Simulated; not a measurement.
# As4, a composed functional: a self-consistent calculation at fixed positions

Program: an electronic-structure code (development build), plane waves with its own PAW datasets. The cell is strained, with displaced atoms. It was generated, and needn't be a real material.

## Input

Lengths are in Å, energies in eV and positions fractional. Keys for the starting density, mixing and convergence are left out.

```yaml
crystal:
  lattice:
    - [5.705285, 3.242308, -0.029318]
    - [-1.985101, 3.386655, -0.027172]
    - [-1.944426, 1.123274, 3.522192]
  atoms:
    - { symbol: As, position: [0.119942, 0.655361, 0.675327] }
    - { symbol: As, position: [0.604614, 0.181603, 0.673333] }
    - { symbol: As, position: [0.403123, 0.847103, 0.33333] }
    - { symbol: As, position: [0.891435, 0.32946, 0.336282] }
kpoints:
  mp_grid: { grid: [2, 3, 3], shift: [0, 0, 0] }
magnetization:
  spin_polarized: false
scf:
  occupations: { method: fermi_dirac }
hamiltonian:
  pseudopotentials: { kind: paw }
  xc:
    exchange: pbe
    correlation: pbe
    exx: [{ coeff: 0.275, omega: 1.097 }, { coeff: 0.061 }]
basis:
  ecutwfc: 420
```

## Result

The hybrid ran on the mesh above. Its free energy and density were then corrected to a 3×5×5 mesh, by adding the change that a PBE run showed between the two meshes.

- Free energy: -19428.0230 eV per cell, -4857.0057 eV per atom (its zero depends on the PAW datasets)
- Valence electrons: 60
- k-points at the start of the run: 10
- Spin: not polarised

Electrons near each atom are the smooth valence density's integral over a sphere (radii in Å: As 1.40). The spheres may overlap, only waves up to 11 Å⁻¹ are summed, and the values aren't ionic charges.

| Atom | Electrons |
|---|---|
| As 1 | 13.92 |
| As 2 | 13.99 |
| As 3 | 13.99 |
| As 4 | 13.92 |

Long-wave Fourier components of the smooth valence density, as its integral over the cell times exp(-iG·r), in electrons:

| h k l | d, Å | Re | Im |
|---|---|---|---|
| 1 0 0 | 6.252 | -1.42 | -0.20 |
| 1 0 -1 | 3.574 | -0.73 | -0.08 |
| 0 0 1 | 3.530 | -21.1 | 0.61 |
| 0 1 0 | 3.451 | -0.53 | -1.51 |
| 0 1 1 | 3.410 | 0.49 | -1.36 |
| 1 -1 -1 | 3.220 | 5.90 | -0.04 |
| 1 1 0 | 3.208 | 5.89 | -0.23 |
| 2 0 0 | 3.126 | 8.92 | -0.50 |
| 1 -1 0 | 2.864 | -36.1 | 0.37 |
| 1 1 1 | 2.809 | -35.6 | 2.84 |
| 2 0 -1 | 2.800 | -36.5 | 1.14 |
| 1 0 1 | 2.739 | 1.50 | -0.17 |
| 2 -1 -1 | 2.515 | 2.36 | -1.88 |
| 2 1 0 | 2.488 | 1.80 | 1.32 |

This state isn't known to be the ground state.
